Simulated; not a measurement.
# F6PtPd, PBE +U with spin-orbit coupling: a self-consistent calculation at fixed positions

Program: an electronic-structure code (development build), plane waves with its own PAW datasets. The cell is a known structure type with other elements put in, at an estimated volume. It was generated, and needn't be a real material.

## Input

Lengths are in Å, energies in eV and positions fractional. Keys for the starting density, mixing and convergence are left out.

```yaml
crystal:
  lattice:
    - [5.075243, 0.0, 0.0]
    - [-2.537622, 4.39529, 0.0]
    - [0.0, -2.93019, 4.729578]
  atoms:
    - { symbol: F, position: [0.239, 0.888, 0.76] }
    - { symbol: F, position: [0.872, 0.111, 0.76] }
    - { symbol: F, position: [0.649, 0.521, 0.76] }
    - { symbol: F, position: [0.761, 0.112, 0.24] }
    - { symbol: F, position: [0.128, 0.889, 0.24] }
    - { symbol: F, position: [0.351, 0.479, 0.24] }
    - { symbol: Pt, position: [0.0, 0.0, 0.0] }
    - { symbol: Pd, position: [0.5, 0.0, 0.5], spin: 1, spin_axis: [1.0, 0.0, 0.0] }
kpoints:
  mp_grid: { grid: [4, 5, 4], shift: [0.0, 0.0, 0.0] }
magnetization:
  noncollinear: true
  spin_orbit: true
scf:
  occupations: { method: fermi_dirac }
hamiltonian:
  pseudopotentials: { kind: paw_fr }
  xc: pbe
  hubbard:
    sites: [{ species: Pd, l: d, u_eff: 3.11 }]
    projectors: all-electron-ortho-atomic
basis:
  ecutwfc: 420
```

## Result

- Free energy: -24374.5001 eV per cell, -3046.8125 eV per atom (its zero depends on the PAW datasets)
- Energy extrapolated to zero smearing: -24374.4996 eV per cell
- Valence electrons: 78
- k-points at the start of the run: 42
- Spin: spinor wavefunctions
- Total spin moment of the cell: about (2.0, -0.1, 0.0) μB

Electrons near each atom are the smooth valence density's integral over a sphere (radii in Å: F 0.96, Pt 1.40, Pd 1.40). The spheres may overlap, only waves up to 11 Å⁻¹ are summed, and the values aren't ionic charges. The spin moments are the program's own, under a smooth weight round each atom that overlaps its neighbours', so an atom can show some of a neighbour's spin and they needn't add up to the total.

| Atom | Electrons | Spin moment (x, y, z), μB |
|---|---|---|
| F 1 | 6.78 | 0.13, -0.01, 0.00 |
| F 2 | 6.78 | 0.13, -0.01, 0.00 |
| F 3 | 6.78 | 0.13, -0.01, 0.00 |
| F 4 | 6.78 | 0.13, -0.01, 0.00 |
| F 5 | 6.78 | 0.13, -0.01, 0.00 |
| F 6 | 6.78 | 0.13, -0.01, 0.00 |
| Pt 7 | 18.02 | 0.13, -0.05, 0.00 |
| Pd 8 | 17.35 | 1.33, 0.00, 0.00 |

Eigenvalues of the Hubbard occupation matrices (spin and orbital together):

- Pd 8 4d: 0.25 0.25 0.95 0.95 0.98 0.98 0.99 0.99 0.99 0.99

Long-wave Fourier components of the smooth valence density, as its integral over the cell times exp(-iG·r), in electrons:

| h k l | d, Å | Re | Im |
|---|---|---|---|
| 0 0 1 | 4.730 | 1.83 | 0.00 |
| 1 -1 0 | 4.199 | 1.44 | 0.00 |
| 1 0 0 | 4.199 | 1.44 | 0.00 |
| 0 1 -1 | 4.199 | 1.44 | 0.00 |
| 0 1 0 | 3.736 | 31.9 | 0.00 |
| 1 -1 1 | 3.736 | 31.9 | 0.00 |
| 1 0 -1 | 3.736 | 31.9 | 0.00 |
| 1 -1 -1 | 2.760 | 15.2 | 0.00 |
| 1 0 1 | 2.760 | 15.2 | 0.00 |
| 0 1 -2 | 2.760 | 15.2 | 0.00 |
| 1 -2 1 | 2.538 | 5.70 | 0.00 |
| 1 1 -1 | 2.538 | 5.70 | 0.00 |
| 2 -1 0 | 2.538 | 5.70 | 0.00 |
| 0 1 1 | 2.384 | -1.99 | 0.00 |

This state isn't known to be the ground state.
